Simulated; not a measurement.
# Rh2LaTl4, PBE: a self-consistent calculation at fixed positions

Program: an electronic-structure code (development build), plane waves with its own PAW datasets. The cell is a crystal's, with a point defect. It was generated, and needn't be a real material.

## Input

Lengths are in Å, energies in eV and positions fractional. Keys for the starting density, mixing and convergence are left out.

```yaml
crystal:
  lattice:
    - [4.628643, -0.012722, -0.001239]
    - [2.328879, -5.219089, -0.00856]
    - [0.002197, -0.01231, -8.169824]
  atoms:
    - { symbol: Rh, position: [0.794233, 0.440753, 0.780574] }
    - { symbol: Rh, position: [0.270163, 0.542582, 0.203083] }
    - { symbol: La, position: [0.935322, 0.090026, 0.241477] }
    - { symbol: Tl, position: [0.310124, 0.32249, 0.944541] }
    - { symbol: Tl, position: [0.670335, 0.702476, 0.441795] }
    - { symbol: Tl, position: [0.635813, 0.755649, 0.019237] }
    - { symbol: Tl, position: [0.383843, 0.288629, 0.564063] }
kpoints:
  mp_grid: { grid: [4, 4, 3], shift: [0.5, 0.5, 0.5] }
magnetization:
  spin_polarized: false
scf:
  occupations: { method: gaussian, width: 0.2268 }
  lower_state_search: "off"
hamiltonian:
  pseudopotentials: { kind: paw }
  xc: pbe
basis:
  ecutwfc: 420
```

## Result

- Free energy: -64831.7115 eV per cell, -9261.6731 eV per atom (its zero depends on the PAW datasets)
- Energy extrapolated to zero smearing: -64831.6557 eV per cell
- Valence electrons: 97
- k-points at the start of the run: 24
- Spin: not polarised

Electrons near each atom are the smooth valence density's integral over a sphere (radii in Å: Rh 1.40, La 1.40, Tl 1.40). The spheres may overlap, only waves up to 11 Å⁻¹ are summed, and the values aren't ionic charges.

| Atom | Electrons |
|---|---|
| Rh 1 | 16.16 |
| Rh 2 | 16.30 |
| La 3 | 8.20 |
| Tl 4 | 11.54 |
| Tl 5 | 11.27 |
| Tl 6 | 11.41 |
| Tl 7 | 11.26 |

Long-wave Fourier components of the smooth valence density, as its integral over the cell times exp(-iG·r), in electrons:

| h k l | d, Å | Re | Im |
|---|---|---|---|
| 0 0 1 | 8.170 | 9.11 | -5.88 |
| 0 1 0 | 5.213 | -30.9 | -4.49 |
| 0 1 1 | 4.400 | 10.8 | -5.35 |
| 0 1 -1 | 4.388 | -20.5 | 7.94 |
| 1 1 0 | 4.239 | -11.5 | 0.65 |
| 1 0 0 | 4.222 | -13.0 | 2.39 |
| 0 0 2 | 4.085 | -0.71 | 0.11 |
| 1 1 1 | 3.765 | 14.0 | -9.16 |
| 1 1 -1 | 3.760 | -15.5 | 9.73 |
| 1 0 -1 | 3.752 | 15.0 | -2.59 |
| 1 0 1 | 3.749 | -11.7 | -5.41 |
| 0 1 2 | 3.220 | 9.16 | 5.35 |
| 0 1 -2 | 3.211 | 10.9 | 6.59 |
| 1 1 2 | 2.944 | -9.76 | -2.37 |

This state isn't known to be the ground state.
